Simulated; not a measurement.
# HgSnCu2S4, r2SCAN +U: a self-consistent calculation at fixed positions

Program: an electronic-structure code (development build), plane waves with its own PAW datasets. The cell is strained, with displaced atoms. It was generated, and needn't be a real material.

## Input

Lengths are in Å, energies in eV and positions fractional. Keys for the starting density, mixing and convergence are left out.

```yaml
crystal:
  lattice:
    - [0.005764, 5.650207, 0.000801]
    - [5.617995, 0.005764, 0.010959]
    - [2.801215, 2.827206, -5.526638]
  atoms:
    - { symbol: Hg, position: [0.997557, 0.002046, 0.99685] }
    - { symbol: Sn, position: [0.497279, 0.496128, 0.005615] }
    - { symbol: Cu, position: [0.242372, 0.752268, 0.497288] }
    - { symbol: Cu, position: [0.74701, 0.245206, 0.505264] }
    - { symbol: S, position: [0.603308, 0.604119, 0.276542] }
    - { symbol: S, position: [0.397586, 0.876092, 0.727478] }
    - { symbol: S, position: [0.116802, 0.123231, 0.27155] }
    - { symbol: S, position: [0.873801, 0.399513, 0.734704] }
kpoints:
  mp_grid: { grid: [4, 4, 3], shift: [0.5, 0.5, 0.0] }
magnetization:
  spin_polarized: true
scf:
  occupations: { method: fermi_dirac }
hamiltonian:
  pseudopotentials: { kind: paw }
  xc: r2scan
  hubbard:
    projectors: all-electron-ortho-atomic
    sites: [{ species: Cu, l: d, u: 2.65, j: 0.88 }]
basis:
  ecutwfc: 500
```

## Result

- Free energy: -36754.8850 eV per cell, -4594.3606 eV per atom (its zero depends on the PAW datasets)
- Energy extrapolated to zero smearing: -36754.8842 eV per cell
- Valence electrons: 96
- k-points at the start of the run: 24
- Spin: collinear, with every site's spin moment under 0.01 μB

Electrons near each atom are the smooth valence density's integral over a sphere (radii in Å: Hg 1.40, Sn 1.40, Cu 1.40, S 1.32). The spheres may overlap, only waves up to 11 Å⁻¹ are summed, and the values aren't ionic charges.

| Atom | Electrons |
|---|---|
| Hg 1 | 18.57 |
| Sn 2 | 12.28 |
| Cu 3 | 18.57 |
| Cu 4 | 18.56 |
| S 5 | 5.39 |
| S 6 | 5.39 |
| S 7 | 5.41 |
| S 8 | 5.43 |

Long-wave Fourier components of the smooth valence density, as its integral over the cell times exp(-iG·r), in electrons:

| h k l | d, Å | Re | Im |
|---|---|---|---|
| 0 0 1 | 5.532 | -8.78 | 0.26 |
| 1 0 0 | 5.033 | 5.39 | 0.29 |
| 1 0 1 | 5.032 | 3.75 | 0.58 |
| 0 1 0 | 5.017 | 5.56 | -0.37 |
| 0 1 1 | 5.002 | 4.82 | -0.09 |
| 1 1 1 | 3.988 | -7.54 | -1.01 |
| 1 -1 0 | 3.980 | -7.48 | -0.40 |
| 1 1 0 | 3.240 | 52.1 | -10.1 |
| 1 -1 1 | 3.235 | 51.9 | -10.9 |
| 1 1 2 | 3.231 | 52.1 | 12.8 |
| 1 -1 -1 | 3.227 | 51.5 | 12.9 |
| 1 0 -1 | 3.089 | 5.63 | -0.34 |
| 0 1 -1 | 3.089 | 3.77 | -1.00 |
| 1 0 2 | 3.088 | 6.68 | 1.12 |

This state isn't known to be the ground state.
